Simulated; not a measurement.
# F4S4Hg6, PBE: a self-consistent calculation at fixed positions

Program: an electronic-structure code (development build), plane waves with its own PAW datasets. The cell is disordered. It was generated, and needn't be a real material.

## Input

Lengths are in Å, energies in eV and positions fractional. Keys for the starting density, mixing and convergence are left out.

```yaml
crystal:
  lattice:
    - [7.155831, 0.106231, 0.673529]
    - [-1.025239, 6.913888, -0.003942]
    - [-0.782561, -0.191213, 6.008897]
  atoms:
    - { symbol: F, position: [0.292428, 0.911218, 0.900753] }
    - { symbol: F, position: [0.875509, 0.84707, 0.796741] }
    - { symbol: F, position: [0.075832, 0.664156, 0.839595] }
    - { symbol: F, position: [0.982767, 0.057044, 0.564524] }
    - { symbol: S, position: [0.852026, 0.323781, 0.394531] }
    - { symbol: S, position: [0.186575, 0.556149, 0.191327] }
    - { symbol: S, position: [0.83144, 0.650541, 0.149749] }
    - { symbol: S, position: [0.215754, 0.842608, 0.514674] }
    - { symbol: Hg, position: [0.198384, 0.331676, 0.772032] }
    - { symbol: Hg, position: [0.43445, 0.282556, 0.345635] }
    - { symbol: Hg, position: [0.647846, 0.924411, 0.409542] }
    - { symbol: Hg, position: [0.044722, 0.044542, 0.143022] }
    - { symbol: Hg, position: [0.529946, 0.670869, 0.817673] }
    - { symbol: Hg, position: [0.612316, 0.140943, 0.906127] }
kpoints:
  mp_grid: { grid: [3, 3, 3], shift: [0.0, 0.5, 0.5] }
magnetization:
  spin_polarized: false
scf:
  occupations: { method: fermi_dirac, width: 0.0933 }
  lower_state_search: "off"
hamiltonian:
  pseudopotentials: { kind: paw }
  xc: pbe
basis:
  ecutwfc: 420
```

## Result

- Free energy: -89710.1844 eV per cell, -6407.8703 eV per atom (its zero depends on the PAW datasets)
- Energy extrapolated to zero smearing: -89710.0890 eV per cell
- Valence electrons: 172
- k-points at the start of the run: 14
- Spin: not polarised

Electrons near each atom are the smooth valence density's integral over a sphere (radii in Å: F 0.96, S 1.32, Hg 1.40). The spheres may overlap, only waves up to 11 Å⁻¹ are summed, and the values aren't ionic charges.

| Atom | Electrons |
|---|---|
| F 1 | 6.58 |
| F 2 | 6.55 |
| F 3 | 6.54 |
| F 4 | 6.58 |
| S 5 | 4.88 |
| S 6 | 4.84 |
| S 7 | 4.86 |
| S 8 | 4.75 |
| Hg 9 | 18.37 |
| Hg 10 | 18.41 |
| Hg 11 | 18.37 |
| Hg 12 | 18.32 |
| Hg 13 | 18.35 |
| Hg 14 | 18.43 |

Long-wave Fourier components of the smooth valence density, as its integral over the cell times exp(-iG·r), in electrons:

| h k l | d, Å | Re | Im |
|---|---|---|---|
| 1 0 0 | 7.121 | -11.6 | -5.03 |
| 0 1 0 | 6.928 | 28.8 | -10.2 |
| 0 0 1 | 6.058 | 11.2 | 13.1 |
| 1 -1 0 | 5.330 | 22.2 | 16.1 |
| 1 0 -1 | 4.703 | -1.81 | -0.99 |
| 1 1 0 | 4.667 | -6.89 | 21.5 |
| 0 1 -1 | 4.601 | 12.1 | 17.7 |
| 1 0 1 | 4.530 | 13.9 | -10.6 |
| 0 1 1 | 4.521 | -15.5 | -8.42 |
| 1 -1 -1 | 4.031 | 12.1 | -5.13 |
| 1 -1 1 | 3.972 | -21.4 | -11.5 |
| 1 1 -1 | 3.765 | 4.56 | 0.65 |
| 1 1 1 | 3.633 | 14.6 | -11.1 |
| 2 0 0 | 3.560 | 17.9 | -30.6 |

This state isn't known to be the ground state.
